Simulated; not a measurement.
# FeSi2Au2, PBE: a self-consistent calculation at fixed positions

Program: an electronic-structure code (development build), plane waves with its own PAW datasets. The cell is a crystal's, with a point defect. It was generated, and needn't be a real material.

## Input

Lengths are in Å, energies in eV and positions fractional. Keys for the starting density, mixing and convergence are left out.

```yaml
crystal:
  lattice:
    - [-0.043002, 3.875804, -0.074173]
    - [3.889016, -0.043002, -0.071246]
    - [2.008347, 2.005247, -4.776089]
  atoms:
    - { symbol: Fe, position: [0.005092, 0.009196, 0.990858] }
    - { symbol: Si, position: [0.382401, 0.37118, 0.23357] }
    - { symbol: Si, position: [0.623807, 0.60251, 0.776353] }
    - { symbol: Au, position: [0.719164, 0.246983, 0.524384] }
    - { symbol: Au, position: [0.257007, 0.74149, 0.505127] }
kpoints:
  mp_grid: { grid: [5, 5, 4], shift: [0.5, 0.5, 0.0] }
magnetization:
  spin_polarized: false
scf:
  occupations: { method: fermi_dirac }
  lower_state_search: "off"
hamiltonian:
  pseudopotentials: { kind: paw }
  xc: pbe
basis:
  ecutwfc: 420
```

## Result

- Free energy: -32046.0464 eV per cell, -6409.2093 eV per atom (its zero depends on the PAW datasets)
- Energy extrapolated to zero smearing: -32045.9486 eV per cell
- Valence electrons: 62
- k-points at the start of the run: 51
- Spin: not polarised

Electrons near each atom are the smooth valence density's integral over a sphere (radii in Å: Fe 1.40, Si 1.40, Au 1.40). The spheres may overlap, only waves up to 11 Å⁻¹ are summed, and the values aren't ionic charges.

| Atom | Electrons |
|---|---|
| Fe 1 | 15.30 |
| Si 2 | 4.28 |
| Si 3 | 4.51 |
| Au 4 | 18.54 |
| Au 5 | 18.55 |

Long-wave Fourier components of the smooth valence density, as its integral over the cell times exp(-iG·r), in electrons:

| h k l | d, Å | Re | Im |
|---|---|---|---|
| 0 0 1 | 4.698 | -16.0 | 3.62 |
| 0 1 1 | 3.639 | 12.1 | -0.27 |
| 1 0 1 | 3.631 | 11.5 | 0.43 |
| 0 1 0 | 3.545 | 9.58 | -0.95 |
| 1 0 0 | 3.533 | 6.97 | -0.59 |
| 1 -1 0 | 2.776 | -8.86 | -0.75 |
| 1 1 1 | 2.712 | -8.87 | -0.69 |
| 0 1 2 | 2.484 | 8.02 | 1.00 |
| 1 0 2 | 2.483 | 10.7 | 0.81 |
| 1 1 2 | 2.405 | 28.4 | -1.12 |
| 0 1 -1 | 2.396 | 9.41 | -1.20 |
| 1 -1 1 | 2.391 | 28.2 | -0.14 |
| 1 0 -1 | 2.391 | 13.5 | -0.35 |
| 1 -1 -1 | 2.389 | 27.7 | 2.04 |

This state isn't known to be the ground state.
